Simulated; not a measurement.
# Al4Th2, r2SCAN0: a self-consistent calculation at fixed positions

Program: an electronic-structure code (development build), plane waves with its own PAW datasets. The cell is strained, with displaced atoms. It was generated, and needn't be a real material.

## Input

Lengths are in Å, energies in eV and positions fractional. Keys for the starting density, mixing and convergence are left out.

```yaml
crystal:
  lattice:
    - [4.551558, 0.12566, 0.05346]
    - [-2.116247, 3.632892, 4.010928]
    - [2.217661, -3.76302, 4.183201]
  atoms:
    - { symbol: Al, position: [0.350779, 0.064819, 0.453924] }
    - { symbol: Al, position: [0.354653, 0.566793, 0.914223] }
    - { symbol: Al, position: [0.662466, 0.401589, 0.028815] }
    - { symbol: Al, position: [0.68211, 0.925643, 0.614195] }
    - { symbol: Th, position: [0.937651, 0.977665, 0.982538] }
    - { symbol: Th, position: [0.968317, 0.512754, 0.513538] }
kpoints:
  mp_grid: { grid: [3, 2, 2], shift: [0, 0, 0] }
magnetization:
  spin_polarized: false
scf:
  occupations: { method: fermi_dirac, width: 0.0415 }
hamiltonian:
  pseudopotentials: { kind: paw }
  xc: r2scan0
basis:
  ecutwfc: 500
```

## Result

The hybrid ran on the mesh above. Its free energy and density were then corrected to a 5×4×3 mesh, by adding the change that an r2SCAN run showed between the two meshes.

- Free energy: -28644.6251 eV per cell, -4774.1042 eV per atom (its zero depends on the PAW datasets)
- Valence electrons: 36
- k-points at the start of the run: 8
- Spin: not polarised

Electrons near each atom are the smooth valence density's integral over a sphere (radii in Å: Al 1.40, Th 1.40). The spheres may overlap, only waves up to 11 Å⁻¹ are summed, and the values aren't ionic charges.

| Atom | Electrons |
|---|---|
| Al 1 | 2.20 |
| Al 2 | 2.37 |
| Al 3 | 2.30 |
| Al 4 | 2.38 |
| Th 5 | 8.49 |
| Th 6 | 8.46 |

Long-wave Fourier components of the smooth valence density, as the integral over the cell of the density times exp(-iG·r), in electrons:

| h k l | d, Å | Re | Im |
|---|---|---|---|
| 0 0 1 | 5.627 | 0.26 | 3.11 |
| 0 1 0 | 5.447 | 0.10 | 1.61 |
| 0 1 1 | 4.095 | 7.22 | 0.29 |
| 1 0 1 | 4.018 | -1.32 | 2.20 |
| 1 0 0 | 3.990 | 8.70 | 3.78 |
| 1 -1 0 | 3.932 | 0.06 | -0.16 |
| 1 -1 1 | 3.793 | 9.28 | 3.40 |
| 0 1 -1 | 3.755 | 8.32 | -0.01 |
| 1 1 1 | 2.865 | 6.80 | 2.03 |
| 1 -1 -1 | 2.851 | 7.03 | 1.50 |
| 1 0 2 | 2.837 | 6.13 | 1.76 |
| 0 0 2 | 2.814 | 7.02 | 0.17 |
| 1 0 -1 | 2.808 | 0.11 | 0.17 |
| 1 1 0 | 2.792 | -0.27 | 1.20 |

This state isn't known to be the ground state.
